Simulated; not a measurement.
# CaRe2Ge2, HSE06: a self-consistent calculation at fixed positions

Program: an electronic-structure code (development build), plane waves with its own PAW datasets. The cell is a known structure type with other elements put in, at an estimated volume. It was generated, and needn't be a real material.

## Input

Lengths are in Å, energies in eV and positions fractional. Keys for the starting density, mixing and convergence are left out.

```yaml
crystal:
  lattice:
    - [0.0, 4.254281, 0.0]
    - [4.254281, 0.0, 0.0]
    - [2.127141, 2.127141, -4.912111]
  atoms:
    - { symbol: Ca, position: [0.0, 0.0, 0.0] }
    - { symbol: Re, position: [0.75, 0.25, 0.5] }
    - { symbol: Re, position: [0.25, 0.75, 0.5] }
    - { symbol: Ge, position: [0.379, 0.379, 0.242] }
    - { symbol: Ge, position: [0.621, 0.621, 0.758] }
kpoints:
  mp_grid: { grid: [3, 3, 2], shift: [0, 0, 0] }
magnetization:
  spin_polarized: false
scf:
  occupations: { method: gaussian, width: 0.0461 }
hamiltonian:
  pseudopotentials: { kind: paw }
  xc: hse06
basis:
  ecutwfc: 420
```

## Result

The hybrid ran on the mesh above. Its free energy and density were then corrected to a 5×5×4 mesh, by adding the change that a PBE run showed between the two meshes.

- Free energy: -32147.2399 eV per cell, -6429.4480 eV per atom (its zero depends on the PAW datasets)
- Valence electrons: 68
- k-points at the start of the run: 8
- Spin: not polarised

Electrons near each atom are the smooth valence density's integral over a sphere (radii in Å: Ca 1.40, Re 1.40, Ge 1.40). The spheres may overlap, only waves up to 11 Å⁻¹ are summed, and the values aren't ionic charges.

| Atom | Electrons |
|---|---|
| Ca 1 | 8.46 |
| Re 2 | 13.80 |
| Re 3 | 13.80 |
| Ge 4 | 13.67 |
| Ge 5 | 13.67 |

Long-wave Fourier components of the smooth valence density, as its integral over the cell times exp(-iG·r), in electrons:

| h k l | d, Å | Re | Im |
|---|---|---|---|
| 0 0 1 | 4.912 | -14.8 | 0.00 |
| 0 1 0 | 3.904 | -9.20 | 0.00 |
| 1 0 0 | 3.904 | -9.20 | 0.00 |
| 0 1 1 | 3.904 | -9.20 | 0.00 |
| 1 0 1 | 3.904 | -9.20 | 0.00 |
| 1 1 1 | 3.008 | 8.51 | 0.00 |
| 1 -1 0 | 3.008 | 8.54 | 0.00 |
| 0 1 -1 | 2.595 | 16.4 | 0.00 |
| 1 0 -1 | 2.595 | 16.4 | 0.00 |
| 0 1 2 | 2.595 | 16.4 | 0.00 |
| 1 0 2 | 2.595 | 16.4 | 0.00 |
| 1 1 0 | 2.565 | 19.3 | 0.00 |
| 1 -1 1 | 2.565 | 19.2 | 0.00 |
| 1 -1 -1 | 2.565 | 19.2 | 0.00 |

This state isn't known to be the ground state.
